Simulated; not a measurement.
# PClBa2, a composed functional: a self-consistent calculation at fixed positions

Program: an electronic-structure code (development build), plane waves with its own PAW datasets. The cell is disordered. It was generated, and needn't be a real material.

## Input

Lengths are in Å, energies in eV and positions fractional. Keys for the starting density, mixing and convergence are left out.

```yaml
crystal:
  lattice:
    - [5.70784, -1.218926, -0.582376]
    - [0.185109, 4.756193, -0.583136]
    - [1.652762, -0.0968, 5.497558]
  atoms:
    - { symbol: P, position: [0.510461, 0.897891, 0.797058] }
    - { symbol: Cl, position: [0.4873, 0.072359, 0.396695] }
    - { symbol: Ba, position: [0.026806, 0.971939, 0.150062] }
    - { symbol: Ba, position: [0.883891, 0.453197, 0.670493] }
kpoints:
  mp_grid: { grid: [3, 4, 3], shift: [0.0, 0.0, 0.5] }
magnetization:
  spin_polarized: false
scf:
  occupations: { method: methfessel_paxton, width: 0.022 }
  lower_state_search: "off"
hamiltonian:
  pseudopotentials: { kind: paw }
  xc: { exchange: { slater: 0.22, rpw86: 0.78 }, correlation: lyp }
basis:
  ecutwfc: 420
```

## Result

- Free energy: -13713.6870 eV per cell, -3428.4218 eV per atom (its zero depends on the PAW datasets)
- Energy extrapolated to zero smearing: -13713.6870 eV per cell
- Valence electrons: 32
- k-points at the start of the run: 19
- Spin: not polarised

Electrons near each atom are the smooth valence density's integral over a sphere (radii in Å: P 1.39, Cl 1.28, Ba 1.40). The spheres may overlap, only waves up to 11 Å⁻¹ are summed, and the values aren't ionic charges.

| Atom | Electrons |
|---|---|
| P 1 | 4.20 |
| Cl 2 | 6.16 |
| Ba 3 | 7.35 |
| Ba 4 | 7.37 |

Long-wave Fourier components of the smooth valence density, as its integral over the cell times exp(-iG·r), in electrons:

| h k l | d, Å | Re | Im |
|---|---|---|---|
| 1 0 0 | 5.706 | 2.26 | 3.32 |
| 0 0 1 | 5.613 | -2.61 | 0.69 |
| 0 1 0 | 4.715 | 7.58 | -1.02 |
| 1 0 1 | 4.400 | -0.19 | -2.91 |
| 1 -1 0 | 3.907 | -6.07 | -4.35 |
| 0 1 -1 | 3.793 | 3.32 | 11.5 |
| 1 0 -1 | 3.695 | 7.60 | -1.13 |
| 1 -1 1 | 3.552 | 4.23 | -4.19 |
| 0 1 1 | 3.451 | 1.20 | -4.56 |
| 1 1 0 | 3.412 | -3.75 | -3.21 |
| 1 1 1 | 2.961 | 8.95 | -3.45 |
| 1 -1 -1 | 2.945 | 6.90 | 6.15 |
| 1 1 -1 | 2.872 | 0.79 | 3.49 |
| 2 0 0 | 2.853 | 8.00 | 2.49 |

This state isn't known to be the ground state.
